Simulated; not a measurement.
# CrRb2F6, PBE +U: a self-consistent calculation at fixed positions

Program: an electronic-structure code (development build), plane waves with its own PAW datasets. The cell is strained, with displaced atoms. It was generated, and needn't be a real material.

## Input

Lengths are in Å, energies in eV and positions fractional. Keys for the starting density, mixing and convergence are left out.

```yaml
crystal:
  lattice:
    - [0.069661, 4.172091, 4.157367]
    - [4.032622, 0.021635, 4.205393]
    - [4.028885, 4.21638, 0.025372]
  atoms:
    - { symbol: Cr, position: [0.007188, 0.996855, 0.99] }
    - { symbol: Rb, position: [0.253495, 0.234987, 0.257109] }
    - { symbol: Rb, position: [0.758763, 0.742319, 0.739418] }
    - { symbol: F, position: [0.781188, 0.208035, 0.197211] }
    - { symbol: F, position: [0.20705, 0.804524, 0.191761] }
    - { symbol: F, position: [0.208255, 0.804441, 0.792759] }
    - { symbol: F, position: [0.800723, 0.199002, 0.79034] }
    - { symbol: F, position: [0.197493, 0.213915, 0.787848] }
    - { symbol: F, position: [0.794116, 0.809211, 0.209462] }
kpoints:
  mp_grid: { grid: [4, 4, 4], shift: [0.0, 0.5, 0.0] }
magnetization:
  spin_polarized: true
scf:
  occupations: { method: cold, width: 0.0685 }
hamiltonian:
  pseudopotentials: { kind: paw }
  xc: pbe
  hubbard:
    projectors: all-electron-ortho-atomic
    sites: [{ species: Cr, l: d, u_eff: 3.19 }]
basis:
  ecutwfc: 420
```

## Result

- Free energy: -14764.5106 eV per cell, -1640.5012 eV per atom (its zero depends on the PAW datasets)
- Energy extrapolated to zero smearing: -14764.5106 eV per cell
- Valence electrons: 74
- k-points at the start of the run: 32
- Spin: collinear
- Total spin moment of the cell: about 2.0 μB

Electrons near each atom are the smooth valence density's integral over a sphere (radii in Å: Cr 1.40, Rb 1.40, F 0.96). The spheres may overlap, only waves up to 11 Å⁻¹ are summed, and the values aren't ionic charges. The spin moments are the program's own, from other spheres that don't overlap.

| Atom | Electrons | Spin moment, μB |
|---|---|---|
| Cr 1 | 18.95 | 1.33 |
| Rb 2 | 7.48 | 0.00 |
| Rb 3 | 7.48 | 0.00 |
| F 4 | 6.84 | 0.01 |
| F 5 | 6.84 | 0.03 |
| F 6 | 6.95 | 0.02 |
| F 7 | 6.83 | 0.03 |
| F 8 | 6.83 | 0.02 |
| F 9 | 6.85 | 0.02 |

Eigenvalues of the Hubbard occupation matrices (spin up; spin down):

- Cr 1 3d: 0.28 0.33 0.35 0.97 0.97; 0.18 0.19 0.23 0.30 0.32

Long-wave Fourier components of the smooth valence density, as the integral over the cell of the density times exp(-iG·r), in electrons:

| h k l | d, Å | Re | Im |
|---|---|---|---|
| 1 1 1 | 4.796 | 24.2 | 0.39 |
| 0 1 0 | 4.761 | 23.4 | -0.31 |
| 0 0 1 | 4.755 | 21.4 | 1.03 |
| 1 0 0 | 4.686 | 21.9 | -0.35 |
| 1 0 1 | 4.183 | 13.8 | 1.43 |
| 1 1 0 | 4.168 | 13.9 | -0.70 |
| 0 1 1 | 3.995 | 14.0 | -0.21 |
| 0 1 -1 | 2.961 | 10.1 | 0.68 |
| 2 1 1 | 2.944 | 10.1 | 0.74 |
| 1 1 2 | 2.913 | 10.3 | -0.17 |
| 1 2 1 | 2.910 | 10.8 | 2.60 |
| 1 -1 0 | 2.866 | 9.47 | -0.92 |
| 1 0 -1 | 2.858 | 8.96 | -2.39 |
| 2 1 2 | 2.523 | 8.31 | 0.40 |

This state isn't known to be the ground state.
